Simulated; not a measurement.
# Si8Be8, PBE: a self-consistent calculation at fixed positions

Program: an electronic-structure code (development build), plane waves with its own PAW datasets. The cell is a known structure type with other elements put in, then strained and with its atoms displaced. It was generated, and needn't be a real material.

## Input

Lengths are in Å, energies in eV and positions fractional. Keys for the starting density, mixing and convergence are left out.

```yaml
crystal:
  lattice:
    - [-0.064683, -0.011156, 5.62461]
    - [4.31224, -4.473045, 2.768718]
    - [4.432685, 4.528807, -2.874061]
  atoms:
    - { symbol: Si, position: [0.577227, 0.157699, 0.08174] }
    - { symbol: Si, position: [0.211807, 0.421796, 0.175272] }
    - { symbol: Si, position: [0.098024, 0.362937, 0.422383] }
    - { symbol: Si, position: [0.968079, 0.059943, 0.313595] }
    - { symbol: Si, position: [0.496972, 0.796948, 0.936083] }
    - { symbol: Si, position: [0.79109, 0.560435, 0.832426] }
    - { symbol: Si, position: [0.806016, 0.676988, 0.561377] }
    - { symbol: Si, position: [0.98781, 0.95761, 0.685504] }
    - { symbol: Be, position: [0.916217, 0.196578, 0.994356] }
    - { symbol: Be, position: [0.656829, 0.550671, 0.161071] }
    - { symbol: Be, position: [0.670253, 0.319411, 0.509789] }
    - { symbol: Be, position: [0.55509, 0.896646, 0.277693] }
    - { symbol: Be, position: [0.02278, 0.811701, 0.004507] }
    - { symbol: Be, position: [0.382537, 0.504072, 0.843711] }
    - { symbol: Be, position: [0.343346, 0.745837, 0.487067] }
    - { symbol: Be, position: [0.505851, 0.024517, 0.722485] }
kpoints:
  mp_grid: { grid: [4, 3, 3], shift: [0.5, 0.0, 0.0] }
magnetization:
  spin_polarized: false
scf:
  occupations: { method: fermi_dirac }
  lower_state_search: "off"
hamiltonian:
  pseudopotentials: { kind: paw }
  xc: pbe
basis:
  ecutwfc: 420
```

## Result

- Free energy: -5816.8678 eV per cell, -363.5542 eV per atom (its zero depends on the PAW datasets)
- Energy extrapolated to zero smearing: -5816.7563 eV per cell
- Valence electrons: 48
- k-points at the start of the run: 18
- Spin: not polarised

Electrons near each atom are the smooth valence density's integral over a sphere (radii in Å: Si 1.40, Be 1.31). The spheres may overlap, only waves up to 11 Å⁻¹ are summed, and the values aren't ionic charges.

| Atom | Electrons |
|---|---|
| Si 1 | 3.81 |
| Si 2 | 3.52 |
| Si 3 | 3.56 |
| Si 4 | 3.78 |
| Si 5 | 3.94 |
| Si 6 | 3.87 |
| Si 7 | 3.73 |
| Si 8 | 3.35 |
| Be 9 | 1.79 |
| Be 10 | 2.01 |
| Be 11 | 1.57 |
| Be 12 | 1.79 |
| Be 13 | 1.68 |
| Be 14 | 1.73 |
| Be 15 | 1.71 |
| Be 16 | 1.65 |

Long-wave Fourier components of the smooth valence density, as its integral over the cell times exp(-iG·r), in electrons:

| h k l | d, Å | Re | Im |
|---|---|---|---|
| 0 0 1 | 6.307 | 1.61 | -0.74 |
| 0 1 0 | 6.229 | -0.37 | 1.49 |
| 1 0 -1 | 4.781 | -1.89 | 1.03 |
| 1 1 -1 | 4.776 | -1.22 | 0.46 |
| 1 0 0 | 4.760 | 1.29 | 3.84 |
| 1 1 0 | 4.680 | -1.39 | -1.43 |
| 0 1 -1 | 4.495 | 5.08 | -0.15 |
| 0 1 1 | 4.371 | -4.87 | 0.12 |
| 1 1 -2 | 3.291 | -3.68 | -0.79 |
| 1 0 -2 | 3.268 | -1.62 | -0.02 |
| 1 -1 0 | 3.259 | 1.43 | 2.00 |
| 1 0 1 | 3.248 | -4.48 | -0.17 |
| 1 -1 -1 | 3.241 | -4.43 | -0.29 |
| 1 2 -1 | 3.236 | 0.60 | 1.42 |

This state isn't known to be the ground state.
